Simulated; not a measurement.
# Sb2S2, Hartree-Fock: a self-consistent calculation at fixed positions

Program: an electronic-structure code (development build), plane waves with its own PAW datasets. The cell is a known structure type with other elements put in, at an estimated volume. It was generated, and needn't be a real material.

## Input

Lengths are in Å, energies in eV and positions fractional. Keys for the starting density, mixing and convergence are left out.

```yaml
crystal:
  lattice:
    - [2.144801, 3.714903, 0.0]
    - [-2.144801, 3.714903, 0.0]
    - [0.0, 0.0, 7.037966]
  atoms:
    - { symbol: Sb, position: [0.33333, 0.33334, 0.0] }
    - { symbol: Sb, position: [0.66666, 0.66667, 0.5] }
    - { symbol: S, position: [0.33333, 0.33334, 0.385] }
    - { symbol: S, position: [0.66666, 0.66667, 0.885] }
kpoints:
  mp_grid: { grid: [3, 3, 2], shift: [0, 0, 0] }
magnetization:
  spin_polarized: false
scf:
  occupations: { method: cold, width: 0.109 }
hamiltonian:
  pseudopotentials: { kind: paw }
  xc: hf
basis:
  ecutwfc: 420
```

## Result

The hybrid ran on the mesh above. Its free energy and density were then corrected to a 5×5×3 mesh, by adding the change that a PBE run showed between the two meshes.

- Free energy: -14616.9425 eV per cell, -3654.2356 eV per atom (its zero depends on the PAW datasets)
- Valence electrons: 42
- k-points at the start of the run: 6
- Spin: not polarised

Electrons near each atom are the smooth valence density's integral over a sphere (radii in Å: Sb 1.40, S 1.32). The spheres may overlap, only waves up to 11 Å⁻¹ are summed, and the values aren't ionic charges.

| Atom | Electrons |
|---|---|
| Sb 1 | 12.88 |
| Sb 2 | 12.88 |
| S 3 | 5.39 |
| S 4 | 5.39 |

Long-wave Fourier components of the smooth valence density, as its integral over the cell times exp(-iG·r), in electrons:

| h k l | d, Å | Re | Im |
|---|---|---|---|
| 0 1 0 | 3.715 | -13.8 | 0.00 |
| 1 0 0 | 3.715 | -13.8 | 0.00 |
| 1 1 0 | 3.715 | -13.8 | 0.00 |
| 0 0 2 | 3.519 | 20.5 | 6.61 |
| 0 1 1 | 3.285 | -3.40 | -12.3 |
| 0 1 -1 | 3.285 | 3.40 | -12.3 |
| 1 0 1 | 3.285 | -3.40 | -12.3 |
| 1 0 -1 | 3.285 | 3.40 | -12.3 |
| 1 1 1 | 3.285 | 3.40 | 12.3 |
| 1 1 -1 | 3.285 | -3.40 | 12.3 |
| 1 0 2 | 2.555 | -7.90 | -1.78 |
| 1 0 -2 | 2.555 | -7.90 | 1.78 |
| 0 1 2 | 2.555 | -7.90 | -1.78 |
| 0 1 -2 | 2.555 | -7.90 | 1.78 |

This state isn't known to be the ground state.
